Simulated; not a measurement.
# Sb2Rb2Mn2, ωPBEh: a self-consistent calculation at fixed positions

Program: an electronic-structure code (development build), plane waves with its own PAW datasets. The cell matches entry 1538916 of the Crystallography Open Database, at 1.006 times its volume per atom.

## Input

Lengths are in Å, energies in eV and positions fractional. Keys for the starting density, mixing and convergence are left out.

```yaml
crystal:
  lattice:
    - [4.742928, 0.0, 0.0]
    - [0.0, 4.742928, 0.0]
    - [0.0, 0.0, 8.482334]
  atoms:
    - { symbol: Sb, position: [0.0, 0.5, 0.178] }
    - { symbol: Sb, position: [0.5, 0.0, 0.822] }
    - { symbol: Rb, position: [0.0, 0.5, 0.646] }
    - { symbol: Rb, position: [0.5, 0.0, 0.354] }
    - { symbol: Mn, position: [0.0, 0.0, 0.0], spin: 4.5 }
    - { symbol: Mn, position: [0.5, 0.5, 0.0], spin: -4.5 }
kpoints:
  mp_grid: { grid: [4, 4, 2], shift: [0, 0, 0] }
magnetization:
  spin_polarized: true
scf:
  occupations: { method: fermi_dirac, width: 0.0829 }
hamiltonian:
  pseudopotentials: { kind: paw }
  xc: wpbeh
basis:
  ecutwfc: 420
```

## Result

- Free energy: -27309.6107 eV per cell, -4551.6018 eV per atom (its zero depends on the PAW datasets)
- Energy extrapolated to zero smearing: -27309.6107 eV per cell
- Valence electrons: 78
- k-points at the start of the run: 12
- Spin: collinear
- Total spin moment of the cell: about 0.0 μB

Electrons near each atom are the smooth valence density's integral over a sphere (radii in Å: Sb 1.40, Rb 1.40, Mn 1.40). The spheres may overlap, only waves up to 11 Å⁻¹ are summed, and the values aren't ionic charges. The spin moments are the program's own, from other spheres that don't overlap.

| Atom | Electrons | Spin moment, μB |
|---|---|---|
| Sb 1 | 13.26 | 0.00 |
| Sb 2 | 13.26 | 0.00 |
| Rb 3 | 7.47 | 0.00 |
| Rb 4 | 7.47 | 0.00 |
| Mn 5 | 13.89 | 4.44 |
| Mn 6 | 13.89 | -4.44 |

Long-wave Fourier components of the smooth valence density, as its integral over the cell times exp(-iG·r), in electrons:

| h k l | d, Å | Re | Im |
|---|---|---|---|
| 0 0 1 | 8.482 | 30.9 | 0.00 |
| 0 0 2 | 4.241 | 6.99 | 0.00 |
| 0 1 1 | 4.140 | 0.00 | 11.1 |
| 0 1 -1 | 4.140 | 0.00 | -11.1 |
| 1 0 1 | 4.140 | 0.00 | -11.1 |
| 1 0 -1 | 4.140 | 0.00 | 11.1 |
| 1 1 0 | 3.354 | -7.17 | 0.00 |
| 1 -1 0 | 3.354 | -7.17 | 0.00 |
| 0 1 2 | 3.162 | 0.00 | 23.1 |
| 0 1 -2 | 3.162 | 0.00 | -23.1 |
| 1 0 2 | 3.162 | 0.00 | -23.1 |
| 1 0 -2 | 3.162 | 0.00 | 23.1 |
| 1 1 1 | 3.119 | 18.4 | 0.00 |
| 1 1 -1 | 3.119 | 18.4 | 0.00 |

This state isn't known to be the ground state.
